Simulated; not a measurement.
# Zr4As8, a composed functional: a self-consistent calculation at fixed positions

Program: an electronic-structure code (development build), plane waves with its own PAW datasets. The cell is a known structure type with other elements put in, at an estimated volume. It was generated, and needn't be a real material.

## Input

Lengths are in Å, energies in eV and positions fractional. Keys for the starting density, mixing and convergence are left out.

```yaml
crystal:
  lattice:
    - [6.799899, 0.0, 0.0]
    - [0.0, 3.676336, 0.0]
    - [0.0, 0.0, 9.153991]
  atoms:
    - { symbol: Zr, position: [0.28038, 0.25, 0.16277] }
    - { symbol: Zr, position: [0.21962, 0.75, 0.66277] }
    - { symbol: Zr, position: [0.78038, 0.25, 0.33723] }
    - { symbol: Zr, position: [0.71962, 0.75, 0.83723] }
    - { symbol: As, position: [0.9049, 0.25, 0.6446] }
    - { symbol: As, position: [0.5951, 0.75, 0.1446] }
    - { symbol: As, position: [0.4049, 0.25, 0.8554] }
    - { symbol: As, position: [0.0951, 0.75, 0.3554] }
    - { symbol: As, position: [0.8908, 0.25, 0.0396] }
    - { symbol: As, position: [0.6092, 0.75, 0.5396] }
    - { symbol: As, position: [0.3908, 0.25, 0.4604] }
    - { symbol: As, position: [0.1092, 0.75, 0.9604] }
kpoints:
  mp_grid: { grid: [3, 5, 2], shift: [0.5, 0.5, 0.5] }
magnetization:
  spin_polarized: false
scf:
  occupations: { method: fermi_dirac }
  lower_state_search: "off"
hamiltonian:
  pseudopotentials: { kind: paw }
  xc: { exchange: { rpbe: 0.68, rpw86: 0.32 }, correlation: pbe }
basis:
  ecutwfc: 420
```

## Result

- Free energy: -55777.1852 eV per cell, -4648.0988 eV per atom (its zero depends on the PAW datasets)
- Energy extrapolated to zero smearing: -55777.1639 eV per cell
- Valence electrons: 168
- k-points at the start of the run: 6
- Spin: not polarised

Electrons near each atom are the smooth valence density's integral over a sphere (radii in Å: Zr 1.40, As 1.40). The spheres may overlap, only waves up to 11 Å⁻¹ are summed, and the values aren't ionic charges.

| Atom | Electrons |
|---|---|
| Zr 1 | 10.02 |
| Zr 2 | 10.02 |
| Zr 3 | 10.02 |
| Zr 4 | 10.02 |
| As 5 | 14.19 |
| As 6 | 14.19 |
| As 7 | 14.19 |
| As 8 | 14.19 |
| As 9 | 14.30 |
| As 10 | 14.30 |
| As 11 | 14.30 |
| As 12 | 14.30 |

Long-wave Fourier components of the smooth valence density, as its integral over the cell times exp(-iG·r), in electrons:

| h k l | d, Å | Re | Im |
|---|---|---|---|
| 1 0 1 | 5.459 | 8.72 | 0.00 |
| 1 0 -1 | 5.459 | 8.72 | 0.00 |
| 0 0 2 | 4.577 | 15.7 | 0.00 |
| 1 0 2 | 3.797 | 12.9 | 0.00 |
| 1 0 -2 | 3.797 | -12.9 | 0.00 |
| 0 1 1 | 3.412 | 0.65 | 0.00 |
| 0 1 -1 | 3.412 | -0.65 | 0.00 |
| 2 0 0 | 3.400 | -0.52 | 0.00 |
| 2 0 1 | 3.187 | -12.7 | 0.00 |
| 2 0 -1 | 3.187 | 12.7 | 0.00 |
| 1 1 1 | 3.049 | -1.35 | 0.00 |
| 1 1 -1 | 3.049 | -1.35 | 0.00 |
| 1 -1 1 | 3.049 | 1.35 | 0.00 |
| 1 -1 -1 | 3.049 | 1.35 | 0.00 |

This state isn't known to be the ground state.
